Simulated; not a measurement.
# TiCs2Cl6, PBE: a self-consistent calculation at fixed positions

Program: an electronic-structure code (development build), plane waves with its own PAW datasets. The cell matches entry 1010194 of the Crystallography Open Database, at 1.014 times its volume per atom.

## Input

Lengths are in Å, energies in eV and positions fractional. Keys for the starting density, mixing and convergence are left out.

```yaml
crystal:
  lattice:
    - [0.0, 5.132915, 5.132915]
    - [5.132915, 0.0, 5.132915]
    - [5.132915, 5.132915, 0.0]
  atoms:
    - { symbol: Ti, position: [0.0, 0.0, 0.0] }
    - { symbol: Cs, position: [0.25, 0.25, 0.25] }
    - { symbol: Cs, position: [0.75, 0.75, 0.75] }
    - { symbol: Cl, position: [0.77, 0.23, 0.23] }
    - { symbol: Cl, position: [0.23, 0.77, 0.23] }
    - { symbol: Cl, position: [0.23, 0.77, 0.77] }
    - { symbol: Cl, position: [0.77, 0.23, 0.77] }
    - { symbol: Cl, position: [0.23, 0.23, 0.77] }
    - { symbol: Cl, position: [0.77, 0.77, 0.23] }
kpoints:
  mp_grid: { grid: [3, 3, 3], shift: [0.0, 0.0, 0.0] }
magnetization:
  spin_polarized: false
scf:
  occupations: { method: fermi_dirac }
  lower_state_search: "off"
hamiltonian:
  pseudopotentials: { kind: paw }
  xc: pbe
basis:
  ecutwfc: 420
```

## Result

- Free energy: -20334.8969 eV per cell, -2259.4330 eV per atom (its zero depends on the PAW datasets)
- Energy extrapolated to zero smearing: -20334.8968 eV per cell
- Valence electrons: 72
- k-points at the start of the run: 4
- Spin: not polarised

Electrons near each atom are the smooth valence density's integral over a sphere (radii in Å: Ti 1.40, Cs 1.40, Cl 1.28). The spheres may overlap, only waves up to 11 Å⁻¹ are summed, and the values aren't ionic charges.

| Atom | Electrons |
|---|---|
| Ti 1 | 11.01 |
| Cs 2 | 6.69 |
| Cs 3 | 6.69 |
| Cl 4 | 6.23 |
| Cl 5 | 6.23 |
| Cl 6 | 6.23 |
| Cl 7 | 6.23 |
| Cl 8 | 6.23 |
| Cl 9 | 6.23 |

Long-wave Fourier components of the smooth valence density, as its integral over the cell times exp(-iG·r), in electrons:

| h k l | d, Å | Re | Im |
|---|---|---|---|
| 0 0 1 | 5.927 | 14.5 | 0.00 |
| 0 1 0 | 5.927 | 14.5 | 0.00 |
| 1 0 0 | 5.927 | 14.5 | 0.00 |
| 1 1 1 | 5.927 | 14.5 | 0.00 |
| 0 1 1 | 5.133 | 9.33 | 0.00 |
| 1 0 1 | 5.133 | 9.33 | 0.00 |
| 1 1 0 | 5.133 | 9.33 | 0.00 |
| 1 2 1 | 3.630 | 8.10 | 0.00 |
| 2 1 1 | 3.630 | 8.10 | 0.00 |
| 0 1 -1 | 3.630 | 8.10 | 0.00 |
| 1 0 -1 | 3.630 | 8.10 | 0.00 |
| 1 1 2 | 3.630 | 8.10 | 0.00 |
| 1 -1 0 | 3.630 | 8.10 | 0.00 |
| 0 1 2 | 3.095 | 6.38 | 0.00 |

This state isn't known to be the ground state.
